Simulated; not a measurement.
# Zn2Al4O8, r2SCAN: a self-consistent calculation at fixed positions

Program: an electronic-structure code (development build), plane waves with its own PAW datasets. The cell is a slab in vacuum. It was generated, and needn't be a real material.

## Input

Lengths are in Å, energies in eV and positions fractional. Keys for the starting density, mixing and convergence are left out.

```yaml
crystal:
  lattice:
    - [8.096997, 0.0, 0.0]
    - [0.101243, 5.589947, 0.0]
    - [0.0, 0.0, 18.60602242]
  atoms:
    - { symbol: Zn, position: [0.517959, 0.645765, 0.541833] }
    - { symbol: Zn, position: [0.266048, 0.144311, 0.54240599] }
    - { symbol: Al, position: [0.896882, 0.391301, 0.54254061] }
    - { symbol: Al, position: [0.138136, 0.64671, 0.46758951] }
    - { symbol: Al, position: [0.640353, 0.14472, 0.46495807] }
    - { symbol: Al, position: [0.894815, 0.897372, 0.54304396] }
    - { symbol: O, position: [0.654669, 0.924667, 0.54315867] }
    - { symbol: O, position: [0.398779, 0.138942, 0.45684133] }
    - { symbol: O, position: [0.376582, 0.641203, 0.45901625] }
    - { symbol: O, position: [0.127045, 0.42197, 0.5417417] }
    - { symbol: O, position: [0.8768, 0.142456, 0.47687858] }
    - { symbol: O, position: [0.124106, 0.865084, 0.54287247] }
    - { symbol: O, position: [0.652761, 0.368609, 0.54125181] }
    - { symbol: O, position: [0.901398, 0.643192, 0.47604221] }
kpoints:
  mp_grid: { grid: [3, 3, 1], shift: [0.0, 0.5, 0.0] }
magnetization:
  spin_polarized: false
scf:
  occupations: { method: cold, width: 0.2 }
  lower_state_search: "off"
hamiltonian:
  pseudopotentials: { kind: paw }
  xc: r2scan
efield:
  axis: 3
  dipole_correction: true
basis:
  ecutwfc: 500
```

## Result

- Free energy: -13363.7842 eV per cell, -954.5560 eV per atom (its zero depends on the PAW datasets)
- Energy extrapolated to zero smearing: -13363.7848 eV per cell
- Valence electrons: 84
- k-points at the start of the run: 5
- Spin: not polarised

Electrons near each atom are the smooth valence density's integral over a sphere (radii in Å: Zn 1.40, Al 1.40, O 0.95). The spheres may overlap, only waves up to 11 Å⁻¹ are summed, and the values aren't ionic charges.

| Atom | Electrons |
|---|---|
| Zn 1 | 11.74 |
| Zn 2 | 11.64 |
| Al 3 | 3.17 |
| Al 4 | 3.00 |
| Al 5 | 2.78 |
| Al 6 | 3.26 |
| O 7 | 5.74 |
| O 8 | 5.56 |
| O 9 | 5.57 |
| O 10 | 5.79 |
| O 11 | 5.82 |
| O 12 | 5.78 |
| O 13 | 5.74 |
| O 14 | 5.80 |

Long-wave Fourier components of the smooth valence density, as its integral over the cell times exp(-iG·r), in electrons:

| h k l | d, Å | Re | Im |
|---|---|---|---|
| 0 0 1 | 18.606 | -80.4 | 7.84 |
| 0 0 2 | 9.303 | 70.2 | -14.5 |
| 1 0 0 | 8.096 | -7.21 | -6.02 |
| 1 0 1 | 7.423 | 7.37 | 4.86 |
| 1 0 -1 | 7.423 | 6.11 | 6.39 |
| 0 0 3 | 6.202 | -55.4 | 19.1 |
| 1 0 2 | 6.107 | -6.74 | -2.80 |
| 1 0 -2 | 6.107 | -4.03 | -6.14 |
| 0 1 0 | 5.590 | 0.15 | 0.11 |
| 0 1 1 | 5.354 | -0.17 | -0.05 |
| 0 1 -1 | 5.354 | -0.03 | -0.17 |
| 1 0 3 | 4.923 | 5.50 | -0.07 |
| 1 0 -3 | 4.923 | 1.07 | 5.44 |
| 0 1 2 | 4.792 | 0.09 | 0.00 |

This state isn't known to be the ground state.
